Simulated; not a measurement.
# Ga2Zr4, a composed functional: a self-consistent calculation at fixed positions

Program: an electronic-structure code (development build), plane waves with its own PAW datasets. The cell is a known structure type with other elements put in, then strained and with its atoms displaced. It was generated, and needn't be a real material.

## Input

Lengths are in Å, energies in eV and positions fractional. Keys for the starting density, mixing and convergence are left out.

```yaml
crystal:
  lattice:
    - [0.033619, 0.080438, 5.507504]
    - [3.445925, -3.423747, 2.725074]
    - [3.400878, 3.412319, -2.683888]
  atoms:
    - { symbol: Ga, position: [0.246541, 0.001562, 0.003163] }
    - { symbol: Ga, position: [0.757814, 0.991228, 0.012712] }
    - { symbol: Zr, position: [0.667153, 0.512618, 0.832755] }
    - { symbol: Zr, position: [0.174786, 0.156932, 0.499526] }
    - { symbol: Zr, position: [0.309252, 0.506762, 0.157418] }
    - { symbol: Zr, position: [0.816724, 0.846679, 0.500473] }
kpoints:
  mp_grid: { grid: [4, 4, 4], shift: [0.5, 0.0, 0.0] }
magnetization:
  spin_polarized: false
scf:
  occupations: { method: fermi_dirac }
  lower_state_search: "off"
hamiltonian:
  pseudopotentials: { kind: paw }
  xc:
    exchange: { pbe: { weight: 1.0, kappa: 1.14, mu: 0.12 } }
    correlation: lda
basis:
  ecutwfc: 420
```

## Result

- Free energy: -24203.4787 eV per cell, -4033.9131 eV per atom (its zero depends on the PAW datasets)
- Energy extrapolated to zero smearing: -24203.3542 eV per cell
- Valence electrons: 74
- k-points at the start of the run: 32
- Spin: not polarised

Electrons near each atom are the smooth valence density's integral over a sphere (radii in Å: Ga 1.40, Zr 1.40). The spheres may overlap, only waves up to 11 Å⁻¹ are summed, and the values aren't ionic charges.

| Atom | Electrons |
|---|---|
| Ga 1 | 12.36 |
| Ga 2 | 12.37 |
| Zr 3 | 9.93 |
| Zr 4 | 9.93 |
| Zr 5 | 9.93 |
| Zr 6 | 9.93 |

Long-wave Fourier components of the smooth valence density, as its integral over the cell times exp(-iG·r), in electrons:

| h k l | d, Å | Re | Im |
|---|---|---|---|
| 0 1 0 | 4.874 | 14.5 | 1.50 |
| 0 0 1 | 4.856 | 13.8 | -0.84 |
| 1 0 0 | 4.369 | 0.79 | -0.36 |
| 1 1 0 | 4.316 | -1.44 | -0.04 |
| 1 0 -1 | 4.265 | 2.01 | 0.20 |
| 1 1 -1 | 4.248 | -1.43 | 0.26 |
| 0 1 -1 | 3.457 | 4.90 | 2.17 |
| 0 1 1 | 3.423 | 4.49 | -0.23 |
| 2 1 -1 | 2.753 | 3.37 | 0.24 |
| 1 0 1 | 2.725 | -13.7 | -1.28 |
| 1 -1 0 | 2.719 | 16.0 | 0.96 |
| 1 1 1 | 2.704 | 15.9 | 0.50 |
| 1 -1 -1 | 2.685 | -14.8 | -0.93 |
| 1 2 0 | 2.681 | -14.7 | 0.13 |

This state isn't known to be the ground state.
